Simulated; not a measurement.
# Bi2Pb2Os2S3, PBE: a self-consistent calculation at fixed positions

Program: an electronic-structure code (development build), plane waves with its own PAW datasets. The cell is a known structure type with other elements put in, then strained and with its atoms displaced. It was generated, and needn't be a real material.

## Input

Lengths are in Å, energies in eV and positions fractional. Keys for the starting density, mixing and convergence are left out.

```yaml
crystal:
  lattice:
    - [2.027712, 3.509036, -0.025717]
    - [-2.015646, 3.50207, -0.013822]
    - [-0.047332, -0.090837, 16.172316]
  atoms:
    - { symbol: Bi, position: [0.985049, 0.021987, 0.197826] }
    - { symbol: Bi, position: [0.969665, 0.026768, 0.801363] }
    - { symbol: Pb, position: [0.354499, 0.291879, 0.603831] }
    - { symbol: Pb, position: [0.631586, 0.682687, 0.409117] }
    - { symbol: Os, position: [0.343611, 0.34857, 0.917284] }
    - { symbol: Os, position: [0.679336, 0.682098, 0.087653] }
    - { symbol: S, position: [0.282766, 0.37341, 0.289798] }
    - { symbol: S, position: [0.692856, 0.652245, 0.70011] }
    - { symbol: S, position: [0.026098, 0.96585, 0.507091] }
kpoints:
  mp_grid: { grid: [5, 5, 2], shift: [0.0, 0.5, 0.5] }
magnetization:
  spin_polarized: false
scf:
  occupations: { method: fermi_dirac, width: 0.0392 }
  lower_state_search: "off"
hamiltonian:
  pseudopotentials: { kind: paw }
  xc: pbe
basis:
  ecutwfc: 420
```

## Result

- Free energy: -74072.8937 eV per cell, -8230.3215 eV per atom (its zero depends on the PAW datasets)
- Energy extrapolated to zero smearing: -74072.8604 eV per cell
- Valence electrons: 108
- k-points at the start of the run: 25
- Spin: not polarised

Electrons near each atom are the smooth valence density's integral over a sphere (radii in Å: Bi 1.40, Pb 1.40, Os 1.40, S 1.32). The spheres may overlap, only waves up to 11 Å⁻¹ are summed, and the values aren't ionic charges.

| Atom | Electrons |
|---|---|
| Bi 1 | 12.78 |
| Bi 2 | 12.75 |
| Pb 3 | 12.00 |
| Pb 4 | 11.94 |
| Os 5 | 14.24 |
| Os 6 | 14.29 |
| S 7 | 5.30 |
| S 8 | 5.36 |
| S 9 | 5.37 |

Long-wave Fourier components of the smooth valence density, as its integral over the cell times exp(-iG·r), in electrons:

| h k l | d, Å | Re | Im |
|---|---|---|---|
| 0 0 1 | 16.171 | 4.96 | 0.67 |
| 0 0 2 | 8.086 | -2.54 | -2.29 |
| 0 0 3 | 5.390 | -12.6 | 0.48 |
| 0 0 4 | 4.043 | -14.7 | 2.90 |
| 1 0 0 | 3.508 | -1.86 | 2.17 |
| 1 1 0 | 3.505 | -1.17 | 0.69 |
| 0 1 0 | 3.497 | 0.89 | -1.17 |
| 1 0 -1 | 3.436 | -6.60 | 2.74 |
| 1 1 -1 | 3.434 | 14.2 | 2.20 |
| 1 0 1 | 3.420 | 13.0 | 0.80 |
| 0 1 -1 | 3.419 | -14.0 | -1.44 |
| 0 1 1 | 3.418 | 13.2 | -0.74 |
| 1 1 1 | 3.418 | -10.9 | 3.26 |
| 0 0 5 | 3.234 | 6.57 | -1.92 |

This state isn't known to be the ground state.
